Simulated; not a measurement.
# O12Sr4Cr4, PBE +U: a self-consistent calculation at fixed positions

Program: an electronic-structure code (development build), plane waves with its own PAW datasets. The cell is a known structure type with other elements put in, at an estimated volume. It was generated, and needn't be a real material.

## Input

Lengths are in Å, energies in eV and positions fractional. Keys for the starting density, mixing and convergence are left out.

```yaml
crystal:
  lattice:
    - [2.78092151, 4.8166959, 0.0]
    - [-2.78092151, 4.8166959, 0.0]
    - [0.0, 0.0, 9.59144381]
  atoms:
    - { symbol: O, position: [0.83333, 0.83333, 0.125] }
    - { symbol: O, position: [0.83333, 0.83333, 0.625] }
    - { symbol: O, position: [0.16667, 0.66666, 0.375] }
    - { symbol: O, position: [0.16667, 0.66666, 0.875] }
    - { symbol: O, position: [0.33334, 0.83333, 0.125] }
    - { symbol: O, position: [0.33334, 0.83333, 0.625] }
    - { symbol: O, position: [0.16667, 0.16667, 0.375] }
    - { symbol: O, position: [0.16667, 0.16667, 0.875] }
    - { symbol: O, position: [0.83333, 0.33334, 0.125] }
    - { symbol: O, position: [0.83333, 0.33334, 0.625] }
    - { symbol: O, position: [0.66666, 0.16667, 0.375] }
    - { symbol: O, position: [0.66666, 0.16667, 0.875] }
    - { symbol: Sr, position: [0.3333, 0.3334, 0.125] }
    - { symbol: Sr, position: [0.3333, 0.3334, 0.625] }
    - { symbol: Sr, position: [0.6666, 0.6667, 0.375] }
    - { symbol: Sr, position: [0.6666, 0.6667, 0.875] }
    - { symbol: Cr, position: [0.0, 0.0, 0.0] }
    - { symbol: Cr, position: [0.0, 0.0, 0.5] }
    - { symbol: Cr, position: [0.0, 0.0, 0.25] }
    - { symbol: Cr, position: [0.0, 0.0, 0.75] }
kpoints:
  mp_grid: { grid: [4, 4, 2], shift: [0.0, 0.0, 0.0] }
magnetization:
  spin_polarized: true
scf:
  occupations: { method: methfessel_paxton, width: 0.0302 }
hamiltonian:
  pseudopotentials: { kind: paw }
  xc: pbe
  hubbard:
    projectors: all-electron-ortho-atomic
    sites: [{ species: Cr, l: d, u: 3.7, j: 0.85 }]
basis:
  ecutwfc: 420
```

## Result

- Free energy: -34502.4827 eV per cell, -1725.1241 eV per atom (its zero depends on the PAW datasets)
- Energy extrapolated to zero smearing: -34502.4828 eV per cell
- Valence electrons: 168
- k-points at the start of the run: 14
- Spin: collinear
- Total spin moment of the cell: about 8.0 μB

Electrons near each atom are the smooth valence density's integral over a sphere (radii in Å: O 0.95, Sr 1.40, Cr 1.40). The spheres may overlap, only waves up to 11 Å⁻¹ are summed, and the values aren't ionic charges. The spin moments are the program's own, from other spheres that don't overlap.

| Atom | Electrons | Spin moment, μB |
|---|---|---|
| O 1 | 5.62 | -0.08 |
| O 2 | 5.62 | -0.08 |
| O 3 | 5.62 | -0.08 |
| O 4 | 5.62 | -0.08 |
| O 5 | 5.62 | -0.08 |
| O 6 | 5.62 | -0.08 |
| O 7 | 5.62 | -0.08 |
| O 8 | 5.62 | -0.08 |
| O 9 | 5.62 | -0.08 |
| O 10 | 5.62 | -0.08 |
| O 11 | 5.62 | -0.08 |
| O 12 | 5.62 | -0.08 |
| Sr 13 | 7.98 | 0.00 |
| Sr 14 | 7.98 | 0.00 |
| Sr 15 | 7.98 | 0.00 |
| Sr 16 | 7.98 | 0.00 |
| Cr 17 | 14.23 | 1.86 |
| Cr 18 | 14.23 | 1.86 |
| Cr 19 | 14.23 | 1.86 |
| Cr 20 | 14.23 | 1.86 |

Long-wave Fourier components of the smooth valence density, as its integral over the cell times exp(-iG·r), in electrons:

| h k l | d, Å | Re | Im |
|---|---|---|---|
| 0 1 0 | 4.817 | 43.1 | 0.00 |
| 1 0 0 | 4.817 | 43.1 | 0.00 |
| 1 1 0 | 4.817 | 43.1 | 0.00 |
| 0 1 2 | 3.398 | -1.62 | 0.01 |
| 0 1 -2 | 3.398 | 1.62 | -0.01 |
| 1 0 2 | 3.398 | -1.62 | -0.01 |
| 1 0 -2 | 3.398 | 1.62 | 0.01 |
| 1 1 2 | 3.398 | 1.62 | 0.00 |
| 1 1 -2 | 3.398 | -1.62 | 0.00 |
| 1 -1 0 | 2.781 | 34.8 | 0.01 |
| 1 2 0 | 2.781 | 34.8 | -0.01 |
| 2 1 0 | 2.781 | 34.8 | 0.01 |
| 0 2 0 | 2.408 | 2.17 | 0.00 |
| 2 0 0 | 2.408 | 2.17 | 0.00 |

This state isn't known to be the ground state.
